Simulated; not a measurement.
# Pb4Mg4Ba2, a composed functional: a self-consistent calculation at fixed positions

Program: an electronic-structure code (development build), plane waves with its own PAW datasets. The cell is a slab in vacuum. It was generated, and needn't be a real material.

## Input

Lengths are in Å, energies in eV and positions fractional. Keys for the starting density, mixing and convergence are left out.

```yaml
crystal:
  lattice:
    - [12.322818, 0.0, 0.0]
    - [-0.092565, -5.107822, 0.0]
    - [0.0, 0.0, 20.0038914]
  atoms:
    - { symbol: Pb, position: [0.830776, 0.480671, 0.43400346] }
    - { symbol: Pb, position: [0.133265, 0.979622, 0.55258827] }
    - { symbol: Mg, position: [0.967039, 0.997443, 0.42491732] }
    - { symbol: Mg, position: [0.984434, 0.548417, 0.54555175] }
    - { symbol: Mg, position: [0.630363, 0.483896, 0.45454047] }
    - { symbol: Mg, position: [0.336044, 0.03263, 0.57156562] }
    - { symbol: Ba, position: [0.268737, 0.545539, 0.43346459] }
    - { symbol: Ba, position: [0.740209, 0.930867, 0.57508268] }
    - { symbol: Pb, position: [0.498515, 0.002528, 0.4442451] }
    - { symbol: Pb, position: [0.523227, 0.525734, 0.56802932] }
kpoints:
  mp_grid: { grid: [2, 4, 1], shift: [0.5, 0.0, 0.0] }
magnetization:
  spin_polarized: false
scf:
  occupations: { method: fermi_dirac }
  lower_state_search: "off"
hamiltonian:
  pseudopotentials: { kind: paw }
  xc: { exchange: { rpbe: 0.8, rpw86: 0.2 }, correlation: pbe }
efield:
  axis: 3
  dipole_correction: true
basis:
  ecutwfc: 420
```

## Result

- Free energy: -67389.0765 eV per cell, -6738.9076 eV per atom (its zero depends on the PAW datasets)
- Energy extrapolated to zero smearing: -67388.9803 eV per cell
- Valence electrons: 116
- k-points at the start of the run: 4
- Spin: not polarised

Electrons near each atom are the smooth valence density's integral over a sphere (radii in Å: Pb 1.40, Mg 1.40, Ba 1.40). The spheres may overlap, only waves up to 11 Å⁻¹ are summed, and the values aren't ionic charges.

| Atom | Electrons |
|---|---|
| Pb 1 | 12.15 |
| Pb 2 | 12.12 |
| Mg 3 | 8.71 |
| Mg 4 | 8.80 |
| Mg 5 | 9.10 |
| Mg 6 | 8.85 |
| Ba 7 | 7.32 |
| Ba 8 | 7.34 |
| Pb 9 | 12.03 |
| Pb 10 | 12.07 |

Long-wave Fourier components of the smooth valence density, as its integral over the cell times exp(-iG·r), in electrons:

| h k l | d, Å | Re | Im |
|---|---|---|---|
| 0 0 1 | 20.004 | -105 | 0.19 |
| 1 0 0 | 12.321 | -5.30 | 5.38 |
| 1 0 1 | 10.491 | 10.6 | -7.03 |
| 1 0 -1 | 10.491 | -1.18 | -2.47 |
| 0 0 2 | 10.002 | 76.9 | -0.19 |
| 1 0 2 | 7.765 | -14.2 | 6.10 |
| 1 0 -2 | 7.765 | 7.91 | 0.20 |
| 0 0 3 | 6.668 | -39.3 | -0.03 |
| 2 0 0 | 6.160 | 13.7 | 0.10 |
| 2 0 1 | 5.888 | -7.24 | 0.24 |
| 2 0 -1 | 5.888 | -18.7 | 1.17 |
| 1 0 3 | 5.864 | 15.9 | -2.41 |
| 1 0 -3 | 5.864 | -13.6 | -0.07 |
| 2 0 2 | 5.245 | 1.29 | -2.20 |

This state isn't known to be the ground state.
